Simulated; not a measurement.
# N4Sb4, a composed functional: a self-consistent calculation at fixed positions

Program: an electronic-structure code (development build), plane waves with its own PAW datasets. The cell is a known structure type with other elements put in, then strained and with its atoms displaced. It was generated, and needn't be a real material.

## Input

Lengths are in Å, energies in eV and positions fractional. Keys for the starting density, mixing and convergence are left out.

```yaml
crystal:
  lattice:
    - [5.782789, -0.011827, 0.006046]
    - [-0.010997, 5.381794, 0.012244]
    - [0.003577, 0.007791, 3.435631]
  atoms:
    - { symbol: "N", position: [0.199155, 0.992226, 0.25839] }
    - { symbol: "N", position: [0.809575, 0.027266, 0.717673] }
    - { symbol: "N", position: [0.698231, 0.507869, 0.742322] }
    - { symbol: "N", position: [0.304708, 0.496563, 0.229006] }
    - { symbol: Sb, position: [0.552724, 0.220928, 0.260658] }
    - { symbol: Sb, position: [0.412144, 0.788102, 0.753841] }
    - { symbol: Sb, position: [0.080403, 0.278849, 0.706632] }
    - { symbol: Sb, position: [0.932336, 0.732486, 0.23181] }
kpoints:
  mp_grid: { grid: [3, 4, 5], shift: [0.5, 0.5, 0.0] }
magnetization:
  spin_polarized: false
scf:
  occupations: { method: fermi_dirac }
  lower_state_search: "off"
hamiltonian:
  pseudopotentials: { kind: paw }
  xc: { exchange: { b88: 0.56, rpbe: 0.44 }, correlation: pbesol }
basis:
  ecutwfc: 420
```

## Result

- Free energy: -27571.9882 eV per cell, -3446.4985 eV per atom (its zero depends on the PAW datasets)
- Energy extrapolated to zero smearing: -27571.9255 eV per cell
- Valence electrons: 80
- k-points at the start of the run: 30
- Spin: not polarised

Electrons near each atom are the smooth valence density's integral over a sphere (radii in Å: N 1.02, Sb 1.40). The spheres may overlap, only waves up to 11 Å⁻¹ are summed, and the values aren't ionic charges.

| Atom | Electrons |
|---|---|
| N 1 | 4.92 |
| N 2 | 4.81 |
| N 3 | 4.72 |
| N 4 | 4.86 |
| Sb 5 | 13.23 |
| Sb 6 | 13.17 |
| Sb 7 | 13.26 |
| Sb 8 | 13.18 |

Long-wave Fourier components of the smooth valence density, as its integral over the cell times exp(-iG·r), in electrons:

| h k l | d, Å | Re | Im |
|---|---|---|---|
| 1 0 0 | 5.783 | -0.05 | -3.44 |
| 0 1 0 | 5.382 | 1.53 | -0.44 |
| 1 -1 0 | 3.948 | -1.36 | -1.75 |
| 1 1 0 | 3.932 | -1.47 | 1.00 |
| 0 0 1 | 3.436 | -2.55 | -0.26 |
| 1 0 1 | 2.956 | 1.13 | 0.67 |
| 1 0 -1 | 2.951 | -3.48 | -0.27 |
| 0 1 1 | 2.902 | -0.50 | 3.87 |
| 2 0 0 | 2.891 | 10.4 | 1.92 |
| 0 1 -1 | 2.890 | -1.21 | 4.25 |
| 0 2 0 | 2.691 | -17.6 | 0.97 |
| 1 -1 -1 | 2.594 | 26.6 | -0.28 |
| 1 1 1 | 2.593 | 28.5 | 2.55 |
| 1 -1 1 | 2.589 | -27.2 | -4.08 |

This state isn't known to be the ground state.
